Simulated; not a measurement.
# S2YbNa, PBE +U: a self-consistent calculation at fixed positions

Program: an electronic-structure code (development build), plane waves with its own PAW datasets. The cell is strained, with displaced atoms. It was generated, and needn't be a real material.

## Input

Lengths are in Å, energies in eV and positions fractional. Keys for the starting density, mixing and convergence are left out.

```yaml
crystal:
  lattice:
    - [3.922246, -0.010208, 0.00335]
    - [-1.969964, 3.325245, 0.048082]
    - [-1.958358, 1.20978, 6.721834]
  atoms:
    - { symbol: S, position: [0.112913, 0.648541, 0.803359] }
    - { symbol: S, position: [0.726265, 0.247279, 0.19782] }
    - { symbol: Yb, position: [0.92349, 0.988322, 0.949961] }
    - { symbol: Na, position: [0.503416, 0.525667, 0.470659] }
kpoints:
  mp_grid: { grid: [5, 6, 3], shift: [0.5, 0.5, 0.5] }
magnetization:
  spin_polarized: true
scf:
  occupations: { method: gaussian, width: 0.0143 }
hamiltonian:
  pseudopotentials: { kind: paw }
  xc: pbe
  hubbard:
    projectors: all-electron-ortho-atomic
    sites: [{ species: Yb, l: f, u_eff: 6.48 }]
basis:
  ecutwfc: 420
```

## Result

- Free energy: -17089.3739 eV per cell, -4272.3435 eV per atom (its zero depends on the PAW datasets)
- Energy extrapolated to zero smearing: -17089.3739 eV per cell
- Valence electrons: 45
- k-points at the start of the run: 45
- Spin: collinear
- Total spin moment of the cell: about 1.0 μB

Electrons near each atom are the smooth valence density's integral over a sphere (radii in Å: S 1.32, Yb 1.40, Na 1.40). The spheres may overlap, only waves up to 11 Å⁻¹ are summed, and the values aren't ionic charges. The spin moments are the program's own, from other spheres that don't overlap.

| Atom | Electrons | Spin moment, μB |
|---|---|---|
| S 1 | 5.72 | 0.01 |
| S 2 | 5.37 | 0.04 |
| Yb 3 | 22.26 | 0.90 |
| Na 4 | 8.25 | 0.00 |

Eigenvalues of the Hubbard occupation matrices (spin up; spin down):

- Yb 3 4f: 1.00 1.00 1.00 1.00 1.00 1.00 1.00; 0.12 1.00 1.00 1.00 1.00 1.00 1.00

Long-wave Fourier components of the smooth valence density, as its integral over the cell times exp(-iG·r), in electrons:

| h k l | d, Å | Re | Im |
|---|---|---|---|
| 0 0 1 | 6.705 | 16.0 | 5.08 |
| 0 0 2 | 3.352 | 15.4 | 12.8 |
| 1 -1 -1 | 3.345 | 7.93 | 1.52 |
| 1 0 0 | 3.332 | 10.4 | 9.21 |
| 0 1 0 | 3.259 | 8.39 | 1.77 |
| 1 -1 0 | 3.195 | 16.3 | 6.57 |
| 0 1 1 | 3.180 | 16.7 | 4.59 |
| 1 0 -1 | 3.179 | 19.3 | -0.90 |
| 1 -1 -2 | 2.826 | 25.2 | -4.21 |
| 1 0 1 | 2.821 | 21.6 | 14.6 |
| 0 1 -1 | 2.733 | 24.2 | -4.62 |
| 0 1 2 | 2.598 | 3.90 | 7.82 |
| 1 -1 1 | 2.573 | 4.06 | 7.52 |
| 1 0 -2 | 2.562 | 5.87 | -1.42 |

This state isn't known to be the ground state.
